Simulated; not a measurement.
# Bi4Cd2Hf2S8, a composed functional: a self-consistent calculation at fixed positions

Program: an electronic-structure code (development build), plane waves with its own PAW datasets. The cell is a slab in vacuum. It was generated, and needn't be a real material.

## Input

Lengths are in Å, energies in eV and positions fractional. Keys for the starting density, mixing and convergence are left out.

```yaml
crystal:
  lattice:
    - [6.750002, 0.0, 0.0]
    - [2.325365, -8.243549, 0.0]
    - [0.0, 0.0, 23.46890094]
  atoms:
    - { symbol: Bi, position: [0.859088, 0.168501, 0.55613576] }
    - { symbol: Bi, position: [0.752489, 0.412045, 0.40151122] }
    - { symbol: Bi, position: [0.292486, 0.291909, 0.48653709] }
    - { symbol: Bi, position: [0.452464, 0.039792, 0.63515575] }
    - { symbol: Cd, position: [0.847667, 0.677669, 0.55636409] }
    - { symbol: Cd, position: [0.339948, 0.784135, 0.47996237] }
    - { symbol: Hf, position: [0.789538, 0.903577, 0.41039951] }
    - { symbol: Hf, position: [0.404851, 0.538886, 0.63781858] }
    - { symbol: S, position: [0.06012, 0.051014, 0.42611472] }
    - { symbol: S, position: [0.510465, 0.775169, 0.3781202] }
    - { symbol: S, position: [0.154656, 0.392537, 0.61297163] }
    - { symbol: S, position: [0.5085, 0.174748, 0.36218143] }
    - { symbol: S, position: [0.633844, 0.964205, 0.50794472] }
    - { symbol: S, position: [0.006983, 0.647124, 0.43946147] }
    - { symbol: S, position: [0.585925, 0.48053, 0.53700987] }
    - { symbol: S, position: [0.172837, 0.824143, 0.60485029] }
kpoints:
  mp_grid: { grid: [3, 3, 1], shift: [0.0, 0.0, 0.0] }
magnetization:
  spin_polarized: false
scf:
  occupations: { method: fermi_dirac }
  lower_state_search: "off"
hamiltonian:
  pseudopotentials: { kind: paw }
  xc:
    exchange: { pbe: { weight: 1.0, kappa: 0.765, mu: 0.1105 } }
    correlation: { pbe: { weight: 1.0, beta: 0.031 } }
efield:
  axis: 3
  dipole_correction: true
basis:
  ecutwfc: 420
```

## Result

- Free energy: -103556.9183 eV per cell, -6472.3074 eV per atom (its zero depends on the PAW datasets)
- Energy extrapolated to zero smearing: -103556.7122 eV per cell
- Valence electrons: 200
- k-points at the start of the run: 5
- Spin: not polarised

Electrons near each atom are the smooth valence density's integral over a sphere (radii in Å: Bi 1.40, Cd 1.40, Hf 1.40, S 1.32). The spheres may overlap, only waves up to 11 Å⁻¹ are summed, and the values aren't ionic charges.

| Atom | Electrons |
|---|---|
| Bi 1 | 12.59 |
| Bi 2 | 12.53 |
| Bi 3 | 12.51 |
| Bi 4 | 12.62 |
| Cd 5 | 18.56 |
| Cd 6 | 18.52 |
| Hf 7 | 23.94 |
| Hf 8 | 23.75 |
| S 9 | 5.19 |
| S 10 | 5.17 |
| S 11 | 5.20 |
| S 12 | 5.01 |
| S 13 | 5.27 |
| S 14 | 5.28 |
| S 15 | 5.18 |
| S 16 | 5.11 |

Long-wave Fourier components of the smooth valence density, as its integral over the cell times exp(-iG·r), in electrons:

| h k l | d, Å | Re | Im |
|---|---|---|---|
| 0 0 1 | 23.469 | -167 | 12.3 |
| 0 0 2 | 11.735 | 87.7 | -11.8 |
| 0 1 0 | 8.243 | 0.42 | 24.7 |
| 0 0 3 | 7.823 | -6.96 | -2.21 |
| 0 1 1 | 7.778 | -1.57 | -40.9 |
| 0 1 -1 | 7.778 | -3.36 | -4.06 |
| 0 1 2 | 6.745 | 3.47 | 43.3 |
| 0 1 -2 | 6.745 | 9.81 | -10.8 |
| 1 0 0 | 6.497 | -22.9 | 11.7 |
| 1 0 1 | 6.261 | 37.1 | -25.4 |
| 1 0 -1 | 6.261 | -12.0 | 1.03 |
| 1 1 0 | 5.947 | 2.42 | 15.6 |
| 0 0 4 | 5.867 | -37.9 | 18.3 |
| 1 1 1 | 5.765 | -2.46 | -3.80 |

This state isn't known to be the ground state.
